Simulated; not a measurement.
# Ti2O4, HSE06: a self-consistent calculation at fixed positions

Program: an electronic-structure code (development build), plane waves with its own PAW datasets. The cell is strained, with displaced atoms. It was generated, and needn't be a real material.

## Input

Lengths are in Å, energies in eV and positions fractional. Keys for the starting density, mixing and convergence are left out.

```yaml
crystal:
  lattice:
    - [-0.013369, 3.860404, -0.124534]
    - [3.770742, -0.013369, 0.075572]
    - [1.783189, 2.080888, -4.97744]
  atoms:
    - { symbol: Ti, position: [0.003858, 0.009222, 0.993353], spin: 1.0 }
    - { symbol: Ti, position: [0.751312, 0.256235, 0.494539], spin: 1.0 }
    - { symbol: O, position: [0.200226, 0.217933, 0.584941] }
    - { symbol: O, position: [0.959021, 0.445889, 0.076081] }
    - { symbol: O, position: [0.549982, 0.048331, 0.912295] }
    - { symbol: O, position: [0.788099, 0.785638, 0.426379] }
kpoints:
  mp_grid: { grid: [3, 3, 2], shift: [0, 0, 0] }
magnetization:
  spin_polarized: true
scf:
  occupations: { method: methfessel_paxton, width: 0.0326 }
hamiltonian:
  pseudopotentials: { kind: paw }
  xc: hse06
basis:
  ecutwfc: 420
```

## Result

The hybrid ran on the mesh above. Its free energy and density were then corrected to a 5×5×4 mesh, by adding the change that a PBE run showed between the two meshes.

- Free energy: -7275.4978 eV per cell, -1212.5830 eV per atom (its zero depends on the PAW datasets)
- Valence electrons: 48
- k-points at the start of the run: 10
- Spin: collinear, with every site's spin moment under 0.01 μB

Electrons near each atom are the smooth valence density's integral over a sphere (radii in Å: Ti 1.40, O 0.95). The spheres may overlap, only waves up to 11 Å⁻¹ are summed, and the values aren't ionic charges.

| Atom | Electrons |
|---|---|
| Ti 1 | 11.67 |
| Ti 2 | 11.63 |
| O 3 | 5.76 |
| O 4 | 5.80 |
| O 5 | 5.76 |
| O 6 | 5.78 |

Long-wave Fourier components of the smooth valence density, as its integral over the cell times exp(-iG·r), in electrons:

| h k l | d, Å | Re | Im |
|---|---|---|---|
| 0 0 1 | 4.942 | -0.10 | 0.79 |
| 1 0 1 | 3.671 | 10.5 | -10.2 |
| 0 1 0 | 3.568 | 9.74 | -11.5 |
| 1 0 0 | 3.516 | 10.6 | 10.5 |
| 0 1 1 | 3.477 | 10.5 | 9.35 |
| 1 -1 0 | 2.702 | -0.01 | 0.81 |
| 1 1 1 | 2.688 | 0.04 | -0.55 |
| 1 0 2 | 2.587 | 0.67 | 1.22 |
| 0 1 -1 | 2.530 | 1.18 | -0.64 |
| 0 0 2 | 2.471 | 20.2 | 0.90 |
| 1 -1 1 | 2.446 | -1.74 | 0.84 |
| 0 1 2 | 2.434 | 0.15 | -0.29 |
| 1 0 -1 | 2.429 | 0.60 | -1.13 |
| 1 1 2 | 2.378 | -1.83 | -0.01 |

This state isn't known to be the ground state. A hybrid can settle in a wrong state on a partly filled d or f shell, so these values are doubtful.
